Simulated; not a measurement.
# C4Pr2Si4, LDA: a self-consistent calculation at fixed positions

Program: an electronic-structure code (development build), plane waves with its own PAW datasets. The cell is a known structure type with other elements put in, then strained and with its atoms displaced. It was generated, and needn't be a real material.

## Input

Lengths are in Å, energies in eV and positions fractional. Keys for the starting density, mixing and convergence are left out.

```yaml
crystal:
  lattice:
    - [5.988031, 0.008878, 0.001848]
    - [0.008878, 5.991869, -0.014841]
    - [0.00131, -0.010521, 4.262802]
  atoms:
    - { symbol: C, position: [0.166154, 0.663967, 0.50003] }
    - { symbol: C, position: [0.346908, 0.175264, 0.500063] }
    - { symbol: C, position: [0.84674, 0.333913, 0.49498] }
    - { symbol: C, position: [0.650887, 0.849449, 0.528109] }
    - { symbol: Pr, position: [0.977534, 0.028758, 0.987663] }
    - { symbol: Pr, position: [0.471453, 0.500176, 0.992882] }
    - { symbol: Si, position: [0.362612, 0.877163, 0.482898] }
    - { symbol: Si, position: [0.119037, 0.354093, 0.517247] }
    - { symbol: Si, position: [0.621591, 0.130597, 0.480518] }
    - { symbol: Si, position: [0.850864, 0.637811, 0.485448] }
kpoints:
  mp_grid: { grid: [3, 3, 4], shift: [0.0, 0.0, 0.0] }
magnetization:
  spin_polarized: true
  magnetic_field: 43.79
scf:
  occupations: { method: fermi_dirac, width: 0.0119 }
hamiltonian:
  pseudopotentials: { kind: paw }
  xc: lda
basis:
  ecutwfc: 420
```

## Result

- Free energy: -16907.1126 eV per cell, -1690.7113 eV per atom (its zero depends on the PAW datasets)
- Energy extrapolated to zero smearing: -16907.1070 eV per cell
- Valence electrons: 58
- k-points at the start of the run: 19
- Spin: collinear
- Total spin moment of the cell: about 4.8 μB

Electrons near each atom are the smooth valence density's integral over a sphere (radii in Å: C 1.06, Pr 1.40, Si 1.40). The spheres may overlap, only waves up to 11 Å⁻¹ are summed, and the values aren't ionic charges. The spin moments are the program's own, from other spheres that don't overlap.

| Atom | Electrons | Spin moment, μB |
|---|---|---|
| C 1 | 4.06 | 0.00 |
| C 2 | 4.33 | 0.00 |
| C 3 | 4.27 | 0.00 |
| C 4 | 4.31 | 0.00 |
| Pr 5 | 10.52 | 2.17 |
| Pr 6 | 10.49 | 2.18 |
| Si 7 | 5.01 | 0.00 |
| Si 8 | 5.11 | 0.00 |
| Si 9 | 5.25 | 0.00 |
| Si 10 | 4.55 | 0.00 |

Long-wave Fourier components of the smooth valence density, as its integral over the cell times exp(-iG·r), in electrons:

| h k l | d, Å | Re | Im |
|---|---|---|---|
| 0 1 0 | 5.992 | 0.32 | -2.37 |
| 1 0 0 | 5.988 | -0.36 | -0.41 |
| 0 0 1 | 4.263 | -4.15 | 1.03 |
| 1 1 0 | 4.242 | 8.80 | 1.02 |
| 1 -1 0 | 4.229 | 8.47 | 4.41 |
| 0 1 -1 | 3.482 | -0.28 | -1.10 |
| 1 0 1 | 3.474 | 0.27 | 0.03 |
| 1 0 -1 | 3.472 | 0.42 | -0.34 |
| 0 1 1 | 3.465 | -0.52 | -0.51 |
| 1 1 -1 | 3.011 | 16.0 | 0.57 |
| 1 -1 1 | 3.008 | 14.8 | 3.68 |
| 1 1 1 | 3.002 | 15.8 | 0.97 |
| 1 -1 -1 | 2.996 | 16.5 | 1.40 |
| 0 2 0 | 2.996 | 5.77 | -1.71 |

This state isn't known to be the ground state. An open f shell has many self-consistent states, and a run often ends in a higher one.
